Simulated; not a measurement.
# Ir2B2Ba, r2SCAN: a self-consistent calculation at fixed positions

Program: an electronic-structure code (development build), plane waves with its own PAW datasets. The cell is strained, with displaced atoms. It was generated, and needn't be a real material.

## Input

Lengths are in Å, energies in eV and positions fractional. Keys for the starting density, mixing and convergence are left out.

```yaml
crystal:
  lattice:
    - [0.006889, 3.830758, 0.035761]
    - [3.917179, 0.006889, -0.004235]
    - [1.968171, 1.866991, -5.537572]
  atoms:
    - { symbol: Ir, position: [0.75258, 0.292415, 0.470018] }
    - { symbol: Ir, position: [0.322713, 0.797641, 0.476716] }
    - { symbol: B, position: [0.35259, 0.378672, 0.267123] }
    - { symbol: B, position: [0.623921, 0.613876, 0.761078] }
    - { symbol: Ba, position: [0.058314, 0.031102, 0.98333] }
kpoints:
  mp_grid: { grid: [5, 5, 3], shift: [0.5, 0.5, 0.5] }
magnetization:
  spin_polarized: false
scf:
  occupations: { method: fermi_dirac }
  lower_state_search: "off"
hamiltonian:
  pseudopotentials: { kind: paw }
  xc: r2scan
basis:
  ecutwfc: 500
```

## Result

- Free energy: -30174.5837 eV per cell, -6034.9167 eV per atom (its zero depends on the PAW datasets)
- Energy extrapolated to zero smearing: -30174.5339 eV per cell
- Valence electrons: 50
- k-points at the start of the run: 38
- Spin: not polarised

Electrons near each atom are the smooth valence density's integral over a sphere (radii in Å: Ir 1.40, B 1.15, Ba 1.40). The spheres may overlap, only waves up to 11 Å⁻¹ are summed, and the values aren't ionic charges.

| Atom | Electrons |
|---|---|
| Ir 1 | 16.15 |
| Ir 2 | 16.13 |
| B 3 | 2.77 |
| B 4 | 2.44 |
| Ba 5 | 7.49 |

Long-wave Fourier components of the smooth valence density, as its integral over the cell times exp(-iG·r), in electrons:

| h k l | d, Å | Re | Im |
|---|---|---|---|
| 0 0 1 | 5.553 | -21.5 | -4.07 |
| 0 1 1 | 3.697 | 1.52 | -0.18 |
| 0 1 0 | 3.692 | 2.42 | -1.08 |
| 1 0 0 | 3.642 | -2.88 | -0.65 |
| 1 0 1 | 3.600 | 7.47 | -1.54 |
| 0 0 2 | 2.776 | 17.7 | 7.06 |
| 1 1 1 | 2.744 | -11.6 | 4.85 |
| 1 -1 0 | 2.734 | -12.6 | -1.20 |
| 0 1 2 | 2.693 | 5.34 | -0.17 |
| 0 1 -1 | 2.688 | 4.07 | -0.68 |
| 1 0 -1 | 2.687 | 7.21 | -2.35 |
| 1 0 2 | 2.637 | -0.58 | -0.98 |
| 1 1 0 | 2.471 | 15.3 | -8.85 |
| 1 -1 -1 | 2.467 | 17.4 | -2.48 |

This state isn't known to be the ground state.
